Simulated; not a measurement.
# Co7Ca3B2, r2SCAN: a self-consistent calculation at fixed positions

Program: an electronic-structure code (development build), plane waves with its own PAW datasets. The cell is a known structure type with other elements put in, then strained and with its atoms displaced. It was generated, and needn't be a real material.

## Input

Lengths are in Å, energies in eV and positions fractional. Keys for the starting density, mixing and convergence are left out.

```yaml
crystal:
  lattice:
    - [5.288381, -0.019816, -0.113707]
    - [-2.661352, 4.656569, 0.159946]
    - [-2.807437, 1.723711, 6.960362]
  atoms:
    - { symbol: Co, position: [0.998732, 0.980665, 0.997008] }
    - { symbol: Ca, position: [0.51052, 0.500673, 0.504578] }
    - { symbol: Co, position: [0.917401, 0.065494, 0.289434] }
    - { symbol: Co, position: [0.913675, 0.552757, 0.29609] }
    - { symbol: Co, position: [0.442566, 0.056412, 0.311952] }
    - { symbol: Co, position: [0.036479, 0.921887, 0.702367] }
    - { symbol: Co, position: [0.570643, 0.924958, 0.691152] }
    - { symbol: Co, position: [0.046148, 0.435529, 0.679131] }
    - { symbol: B, position: [0.171029, 0.836528, 0.501236] }
    - { symbol: B, position: [0.814645, 0.154548, 0.48869] }
    - { symbol: Ca, position: [0.349309, 0.644489, 0.055912] }
    - { symbol: Ca, position: [0.656123, 0.373183, 0.940522] }
kpoints:
  mp_grid: { grid: [4, 4, 3], shift: [0.5, 0.0, 0.0] }
magnetization:
  spin_polarized: false
scf:
  occupations: { method: fermi_dirac }
  lower_state_search: "off"
hamiltonian:
  pseudopotentials: { kind: paw }
  xc: r2scan
basis:
  ecutwfc: 500
```

## Result

- Free energy: -41696.3455 eV per cell, -3474.6955 eV per atom (its zero depends on the PAW datasets)
- Energy extrapolated to zero smearing: -41696.0458 eV per cell
- Valence electrons: 155
- k-points at the start of the run: 24
- Spin: not polarised

Electrons near each atom are the smooth valence density's integral over a sphere (radii in Å: Co 1.39, Ca 1.40, B 1.15). The spheres may overlap, only waves up to 11 Å⁻¹ are summed, and the values aren't ionic charges.

| Atom | Electrons |
|---|---|
| Co 1 | 16.54 |
| Ca 2 | 8.62 |
| Co 3 | 16.83 |
| Co 4 | 16.91 |
| Co 5 | 17.08 |
| Co 6 | 16.89 |
| Co 7 | 17.03 |
| Co 8 | 16.94 |
| B 9 | 3.09 |
| B 10 | 3.33 |
| Ca 11 | 8.64 |
| Ca 12 | 8.65 |

Long-wave Fourier components of the smooth valence density, as its integral over the cell times exp(-iG·r), in electrons:

| h k l | d, Å | Re | Im |
|---|---|---|---|
| 0 0 1 | 6.859 | -13.6 | -0.43 |
| 1 -1 -1 | 4.553 | 29.0 | -6.26 |
| 0 1 0 | 4.485 | 25.8 | 4.06 |
| 1 0 0 | 4.457 | 27.6 | 9.35 |
| 0 1 1 | 4.307 | -6.38 | 1.86 |
| 1 0 -1 | 4.210 | -1.14 | -4.08 |
| 1 -1 0 | 4.110 | -4.71 | -0.03 |
| 1 -1 -2 | 3.540 | 3.71 | -2.57 |
| 0 0 2 | 3.429 | -29.9 | -3.33 |
| 1 0 1 | 3.395 | 11.4 | 0.50 |
| 0 1 -1 | 3.370 | 12.6 | 2.41 |
| 0 1 2 | 3.152 | -3.69 | 3.18 |
| 1 0 -2 | 3.086 | -5.80 | -1.78 |
| 1 -1 1 | 2.979 | 2.32 | 0.63 |

This state isn't known to be the ground state.
